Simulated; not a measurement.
# Zn6Cr2N8, r2SCAN: a self-consistent calculation at fixed positions

Program: an electronic-structure code (development build), plane waves with its own PAW datasets. The cell is a known structure type with other elements put in, at an estimated volume. It was generated, and needn't be a real material.

## Input

Lengths are in Å, energies in eV and positions fractional. Keys for the starting density, mixing and convergence are left out.

```yaml
crystal:
  lattice:
    - [6.485032, 0.0, 0.0]
    - [0.0, 5.617588, 0.0]
    - [0.0, 0.0, 5.259619]
  atoms:
    - { symbol: Zn, position: [0.2512, 0.8455, 0.6592] }
    - { symbol: Zn, position: [0.2488, 0.1545, 0.1592] }
    - { symbol: Zn, position: [0.7488, 0.8455, 0.6592] }
    - { symbol: Zn, position: [0.7512, 0.1545, 0.1592] }
    - { symbol: Zn, position: [0.0, 0.3205, 0.6775] }
    - { symbol: Zn, position: [0.5, 0.6795, 0.1775] }
    - { symbol: Cr, position: [0.0, 0.674, 0.16] }
    - { symbol: Cr, position: [0.5, 0.326, 0.66] }
    - { symbol: "N", position: [0.752, 0.842, 0.025] }
    - { symbol: "N", position: [0.748, 0.158, 0.525] }
    - { symbol: "N", position: [0.248, 0.842, 0.025] }
    - { symbol: "N", position: [0.252, 0.158, 0.525] }
    - { symbol: "N", position: [0.0, 0.295, 0.104] }
    - { symbol: "N", position: [0.5, 0.705, 0.604] }
    - { symbol: "N", position: [0.0, 0.68, 0.59] }
    - { symbol: "N", position: [0.5, 0.32, 0.09] }
kpoints:
  mp_grid: { grid: [3, 3, 4], shift: [0.5, 0.5, 0.5] }
magnetization:
  spin_polarized: false
scf:
  occupations: { method: fermi_dirac }
  lower_state_search: "off"
hamiltonian:
  pseudopotentials: { kind: paw }
  xc: r2scan
basis:
  ecutwfc: 500
```

## Result

- Free energy: -29791.3917 eV per cell, -1861.9620 eV per atom (its zero depends on the PAW datasets)
- Energy extrapolated to zero smearing: -29791.3333 eV per cell
- Valence electrons: 140
- k-points at the start of the run: 8
- Spin: not polarised

Electrons near each atom are the smooth valence density's integral over a sphere (radii in Å: Zn 1.40, Cr 1.40, N 1.02). The spheres may overlap, only waves up to 11 Å⁻¹ are summed, and the values aren't ionic charges.

| Atom | Electrons |
|---|---|
| Zn 1 | 12.57 |
| Zn 2 | 12.57 |
| Zn 3 | 12.57 |
| Zn 4 | 12.57 |
| Zn 5 | 11.53 |
| Zn 6 | 11.53 |
| Cr 7 | 13.32 |
| Cr 8 | 13.32 |
| N 9 | 4.88 |
| N 10 | 4.88 |
| N 11 | 4.88 |
| N 12 | 4.88 |
| N 13 | 4.90 |
| N 14 | 4.90 |
| N 15 | 4.80 |
| N 16 | 4.80 |

Long-wave Fourier components of the smooth valence density, as its integral over the cell times exp(-iG·r), in electrons:

| h k l | d, Å | Re | Im |
|---|---|---|---|
| 0 1 0 | 5.618 | 7.18 | 0.00 |
| 1 1 0 | 4.246 | 0.00 | 1.42 |
| 1 -1 0 | 4.246 | 0.00 | -1.42 |
| 1 0 1 | 4.085 | 3.08 | -1.90 |
| 1 0 -1 | 4.085 | 3.08 | 1.90 |
| 0 1 1 | 3.839 | -1.57 | 1.74 |
| 0 1 -1 | 3.839 | 1.57 | 1.74 |
| 1 1 1 | 3.304 | -0.24 | 0.22 |
| 1 1 -1 | 3.304 | -0.24 | -0.22 |
| 1 -1 1 | 3.304 | -0.24 | 0.22 |
| 1 -1 -1 | 3.304 | -0.24 | -0.22 |
| 2 0 0 | 3.243 | 1.88 | 0.00 |
| 0 2 0 | 2.809 | -47.1 | 0.00 |
| 2 1 0 | 2.808 | -45.1 | 0.00 |

This state isn't known to be the ground state.
